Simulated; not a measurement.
# Ge2BLi4, r2SCAN: a self-consistent calculation at fixed positions

Program: an electronic-structure code (development build), plane waves with its own PAW datasets. The cell is strained, with displaced atoms. It was generated, and needn't be a real material.

## Input

Lengths are in Å, energies in eV and positions fractional. Keys for the starting density, mixing and convergence are left out.

```yaml
crystal:
  lattice:
    - [4.539159, -0.009226, 0.07532]
    - [-2.27757, 3.782775, -0.026232]
    - [-2.169122, 1.282067, 6.037846]
  atoms:
    - { symbol: Ge, position: [0.326094, 0.564853, 0.184508] }
    - { symbol: Ge, position: [0.362072, 0.853414, 0.814449] }
    - { symbol: B, position: [0.191841, 0.942775, 0.348714] }
    - { symbol: Li, position: [0.817261, 0.192749, 0.494668] }
    - { symbol: Li, position: [0.628211, 0.271264, 0.090391] }
    - { symbol: Li, position: [0.994724, 0.99068, 0.973917] }
    - { symbol: Li, position: [0.493018, 0.377668, 0.639049] }
kpoints:
  mp_grid: { grid: [5, 5, 3], shift: [0.0, 0.5, 0.0] }
magnetization:
  spin_polarized: false
scf:
  occupations: { method: cold, width: 0.0672 }
  lower_state_search: "off"
hamiltonian:
  pseudopotentials: { kind: paw }
  xc: r2scan
basis:
  ecutwfc: 500
```

## Result

- Free energy: -9580.8157 eV per cell, -1368.6880 eV per atom (its zero depends on the PAW datasets)
- Energy extrapolated to zero smearing: -9580.8158 eV per cell
- Valence electrons: 43
- k-points at the start of the run: 38
- Spin: not polarised

Electrons near each atom are the smooth valence density's integral over a sphere (radii in Å: Ge 1.40, B 1.15, Li 1.40). The spheres may overlap, only waves up to 11 Å⁻¹ are summed, and the values aren't ionic charges.

| Atom | Electrons |
|---|---|
| Ge 1 | 13.01 |
| Ge 2 | 13.10 |
| B 3 | 2.28 |
| Li 4 | 2.61 |
| Li 5 | 2.94 |
| Li 6 | 2.94 |
| Li 7 | 3.04 |

Long-wave Fourier components of the smooth valence density, as its integral over the cell times exp(-iG·r), in electrons:

| h k l | d, Å | Re | Im |
|---|---|---|---|
| 0 0 1 | 6.069 | 9.07 | -1.01 |
| 1 0 0 | 3.822 | -12.1 | -16.4 |
| 1 -1 -1 | 3.791 | -10.7 | 12.1 |
| 0 1 0 | 3.695 | -0.54 | 8.19 |
| 1 -1 0 | 3.616 | -9.06 | 7.82 |
| 1 0 -1 | 3.531 | -2.17 | -3.61 |
| 0 1 1 | 3.497 | -3.70 | 18.6 |
| 0 0 2 | 3.034 | -9.86 | -1.47 |
| 1 0 1 | 3.002 | -4.57 | -8.65 |
| 1 -1 -2 | 2.924 | 0.58 | 1.63 |
| 0 1 -1 | 2.898 | 3.07 | -6.51 |
| 1 -1 1 | 2.696 | 5.10 | -4.22 |
| 0 1 2 | 2.630 | -1.62 | 3.39 |
| 1 0 -2 | 2.615 | 7.90 | 9.95 |

This state isn't known to be the ground state.
